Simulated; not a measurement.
# Ca2H2Br2, a composed functional: a self-consistent calculation at fixed positions

Program: an electronic-structure code (development build), plane waves with its own PAW datasets. The cell is disordered. It was generated, and needn't be a real material.

## Input

Lengths are in Å, energies in eV and positions fractional. Keys for the starting density, mixing and convergence are left out.

```yaml
crystal:
  lattice:
    - [4.439472, 0.420335, 0.091459]
    - [0.771967, 5.554367, 0.258215]
    - [-0.508915, -0.119304, 5.197098]
  atoms:
    - { symbol: Ca, position: [0.962547, 0.18959, 0.09134] }
    - { symbol: Ca, position: [0.565171, 0.746913, 0.057024] }
    - { symbol: H, position: [0.205552, 0.496612, 0.880445] }
    - { symbol: H, position: [0.927531, 0.998426, 0.662486] }
    - { symbol: Br, position: [0.808306, 0.481521, 0.576843] }
    - { symbol: Br, position: [0.45056, 0.050678, 0.549976] }
kpoints:
  mp_grid: { grid: [4, 4, 4], shift: [0.0, 0.5, 0.0] }
magnetization:
  spin_polarized: false
scf:
  occupations: { method: fermi_dirac, width: 0.0293 }
  lower_state_search: "off"
hamiltonian:
  pseudopotentials: { kind: paw }
  xc: { exchange: { slater: 0.6, rpbe: 0.4 }, correlation: lyp }
basis:
  ecutwfc: 420
```

## Result

- Free energy: -9009.1390 eV per cell, -1501.5232 eV per atom (its zero depends on the PAW datasets)
- Energy extrapolated to zero smearing: -9009.1378 eV per cell
- Valence electrons: 36
- k-points at the start of the run: 32
- Spin: not polarised

Electrons near each atom are the smooth valence density's integral over a sphere (radii in Å: Ca 1.40, H 0.66, Br 1.40). The spheres may overlap, only waves up to 11 Å⁻¹ are summed, and the values aren't ionic charges.

| Atom | Electrons |
|---|---|
| Ca 1 | 8.41 |
| Ca 2 | 8.40 |
| H 3 | 0.55 |
| H 4 | 0.53 |
| Br 5 | 6.11 |
| Br 6 | 6.06 |

Long-wave Fourier components of the smooth valence density, as its integral over the cell times exp(-iG·r), in electrons:

| h k l | d, Å | Re | Im |
|---|---|---|---|
| 0 1 0 | 5.460 | 2.42 | -1.72 |
| 0 0 1 | 5.205 | 4.29 | -1.37 |
| 1 0 0 | 4.324 | -1.27 | 6.79 |
| 1 1 0 | 3.854 | -3.25 | -14.3 |
| 0 1 1 | 3.823 | 0.38 | 0.85 |
| 0 1 -1 | 3.714 | 1.30 | 4.34 |
| 1 0 -1 | 3.471 | 1.11 | 1.74 |
| 1 0 1 | 3.198 | 2.20 | 0.01 |
| 1 1 -1 | 3.180 | 7.89 | -4.01 |
| 1 -1 0 | 3.061 | -0.04 | 7.41 |
| 1 1 1 | 3.021 | -0.05 | -7.51 |
| 0 2 0 | 2.730 | -3.41 | -4.42 |
| 1 -1 -1 | 2.730 | -0.12 | 14.0 |
| 0 0 2 | 2.603 | 8.51 | -10.4 |

This state isn't known to be the ground state.
